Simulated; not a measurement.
# La7TeNi8Sb8, a composed functional: a self-consistent calculation at fixed positions

Program: an electronic-structure code (development build), plane waves with its own PAW datasets. The cell is a crystal's, with a point defect. It was generated, and needn't be a real material.

## Input

Lengths are in Å, energies in eV and positions fractional. Keys for the starting density, mixing and convergence are left out.

```yaml
crystal:
  lattice:
    - [-3.201985, 6.500535, 3.221525]
    - [6.467267, -0.01479, 6.535926]
    - [3.161972, 6.475312, -3.211091]
  atoms:
    - { symbol: La, position: [0.248569, 0.505605, 0.239845] }
    - { symbol: Te, position: [0.242926, 0.992108, 0.246908] }
    - { symbol: La, position: [0.752543, 0.752373, 0.253915] }
    - { symbol: La, position: [0.750191, 0.002001, 0.749065] }
    - { symbol: La, position: [0.754783, 0.24505, 0.245149] }
    - { symbol: La, position: [0.753414, 0.496394, 0.764838] }
    - { symbol: La, position: [0.249551, 0.25427, 0.755758] }
    - { symbol: La, position: [0.246748, 0.750402, 0.761035] }
    - { symbol: Ni, position: [0.119304, 0.254424, 0.125862] }
    - { symbol: Ni, position: [0.124444, 0.742068, 0.130364] }
    - { symbol: Ni, position: [0.614846, 0.749274, 0.638265] }
    - { symbol: Ni, position: [0.626044, 0.998614, 0.125201] }
    - { symbol: Ni, position: [0.630846, 0.25083, 0.621805] }
    - { symbol: Ni, position: [0.629002, 0.502489, 0.137965] }
    - { symbol: Ni, position: [0.129403, 0.498234, 0.623559] }
    - { symbol: Ni, position: [0.127813, 0.997243, 0.619034] }
    - { symbol: Sb, position: [0.999956, 0.999226, 0.998053] }
    - { symbol: Sb, position: [0.998871, 0.499853, 0.007015] }
    - { symbol: Sb, position: [0.503137, 0.50112, 0.499652] }
    - { symbol: Sb, position: [0.492026, 0.767862, 0.00285] }
    - { symbol: Sb, position: [0.50662, 0.995233, 0.497879] }
    - { symbol: Sb, position: [0.499109, 0.239647, 0.002408] }
    - { symbol: Sb, position: [0.004259, 0.25142, 0.506204] }
    - { symbol: Sb, position: [0.999542, 0.751951, 0.496559] }
kpoints:
  mp_grid: { grid: [3, 2, 3], shift: [0.5, 0.5, 0.0] }
magnetization:
  spin_polarized: false
scf:
  occupations: { method: fermi_dirac, width: 0.0131 }
  lower_state_search: "off"
hamiltonian:
  pseudopotentials: { kind: paw }
  xc: { exchange: rpw86, correlation: pbe }
basis:
  ecutwfc: 420
```

## Result

- Free energy: -150408.3790 eV per cell, -6267.0158 eV per atom (its zero depends on the PAW datasets)
- Energy extrapolated to zero smearing: -150408.3751 eV per cell
- Valence electrons: 357
- k-points at the start of the run: 9
- Spin: not polarised

Electrons near each atom are the smooth valence density's integral over a sphere (radii in Å: La 1.40, Te 1.40, Ni 1.38, Sb 1.40). The spheres may overlap, only waves up to 11 Å⁻¹ are summed, and the values aren't ionic charges.

| Atom | Electrons |
|---|---|
| La 1 | 8.42 |
| Te 2 | 14.02 |
| La 3 | 8.42 |
| La 4 | 8.43 |
| La 5 | 8.43 |
| La 6 | 8.37 |
| La 7 | 8.40 |
| La 8 | 8.43 |
| Ni 9 | 17.68 |
| Ni 10 | 17.79 |
| Ni 11 | 17.71 |
| Ni 12 | 17.72 |
| Ni 13 | 17.68 |
| Ni 14 | 17.70 |
| Ni 15 | 17.68 |
| Ni 16 | 17.63 |
| Sb 17 | 13.26 |
| Sb 18 | 13.34 |
| Sb 19 | 13.28 |
| Sb 20 | 13.29 |
| Sb 21 | 13.26 |
| Sb 22 | 13.25 |
| Sb 23 | 13.26 |
| Sb 24 | 13.26 |

Long-wave Fourier components of the smooth valence density, as the integral over the cell of the density times exp(-iG·r), in electrons:

| h k l | d, Å | Re | Im |
|---|---|---|---|
| 0 1 0 | 9.194 | 6.38 | 1.76 |
| 1 0 0 | 7.441 | 1.55 | -5.42 |
| 0 0 1 | 7.402 | 1.33 | -7.42 |
| 1 0 1 | 6.488 | -3.87 | -2.39 |
| 1 1 0 | 5.804 | 0.02 | -5.98 |
| 0 1 -1 | 5.796 | -0.37 | 4.39 |
| 1 -1 0 | 5.765 | -5.50 | -1.88 |
| 0 1 1 | 5.736 | 2.48 | -3.51 |
| 1 -1 1 | 5.309 | -11.4 | 1.86 |
| 1 1 1 | 5.293 | -8.10 | -0.34 |
| 0 2 0 | 4.597 | 5.82 | 3.31 |
| 1 0 -1 | 4.524 | 5.24 | 1.78 |
| 1 1 -1 | 4.077 | -0.11 | 0.66 |
| 1 -1 -1 | 4.042 | 4.16 | -0.27 |

This state isn't known to be the ground state. Spin polarisation was switched off, and a magnetic state may lie much lower.
